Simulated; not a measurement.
# OsHf, a composed functional: a self-consistent calculation at fixed positions

Program: an electronic-structure code (development build), plane waves with its own PAW datasets. The cell is a known structure type with other elements put in, then strained and with its atoms displaced. It was generated, and needn't be a real material.

## Input

Lengths are in Å, energies in eV and positions fractional. Keys for the starting density, mixing and convergence are left out.

```yaml
crystal:
  lattice:
    - [3.334095, 0.041747, -0.059793]
    - [0.041747, 3.246373, -0.05919]
    - [-0.059793, -0.05919, 3.278681]
  atoms:
    - { symbol: Os, position: [0.49713, 0.518389, 0.492111] }
    - { symbol: Hf, position: [0.992318, 0.999092, 0.020615] }
kpoints:
  mp_grid: { grid: [4, 4, 4], shift: [0, 0, 0] }
magnetization:
  spin_polarized: false
scf:
  occupations: { method: fermi_dirac, width: 0.1485 }
hamiltonian:
  pseudopotentials: { kind: paw }
  xc: { exchange: pbe, correlation: pbe, exx: { coeff: 0.228 } }
basis:
  ecutwfc: 420
```

## Result

The hybrid ran on the mesh above. Its free energy and density were then corrected to a 5×6×6 mesh, by adding the change that a PBE run showed between the two meshes.

- Free energy: -27104.3731 eV per cell, -13552.1866 eV per atom (its zero depends on the PAW datasets)
- Valence electrons: 42
- k-points at the start of the run: 36
- Spin: not polarised

Electrons near each atom are the smooth valence density's integral over a sphere (radii in Å: Os 1.40, Hf 1.40). The spheres may overlap, only waves up to 11 Å⁻¹ are summed, and the values aren't ionic charges.

| Atom | Electrons |
|---|---|
| Os 1 | 14.87 |
| Hf 2 | 24.08 |

Long-wave Fourier components of the smooth valence density, as its integral over the cell times exp(-iG·r), in electrons:

| h k l | d, Å | Re | Im |
|---|---|---|---|
| 1 0 0 | 3.332 | 8.44 | 0.71 |
| 0 0 1 | 3.276 | 8.31 | -2.88 |
| 0 1 0 | 3.244 | 8.50 | 1.25 |
| 1 0 -1 | 2.378 | 21.0 | 2.34 |
| 1 1 0 | 2.353 | 20.9 | 0.13 |
| 0 1 -1 | 2.347 | 20.7 | 0.83 |
| 1 -1 0 | 2.296 | 20.3 | 1.45 |
| 1 0 1 | 2.295 | 20.3 | -0.70 |
| 0 1 1 | 2.265 | 19.9 | -2.11 |
| 1 1 -1 | 1.959 | 6.88 | 2.86 |
| 1 -1 1 | 1.881 | 6.86 | -1.77 |
| 1 -1 -1 | 1.880 | 6.67 | 1.55 |
| 1 1 1 | 1.867 | 6.76 | -0.63 |
| 2 0 0 | 1.666 | 12.7 | 1.03 |

This state isn't known to be the ground state.
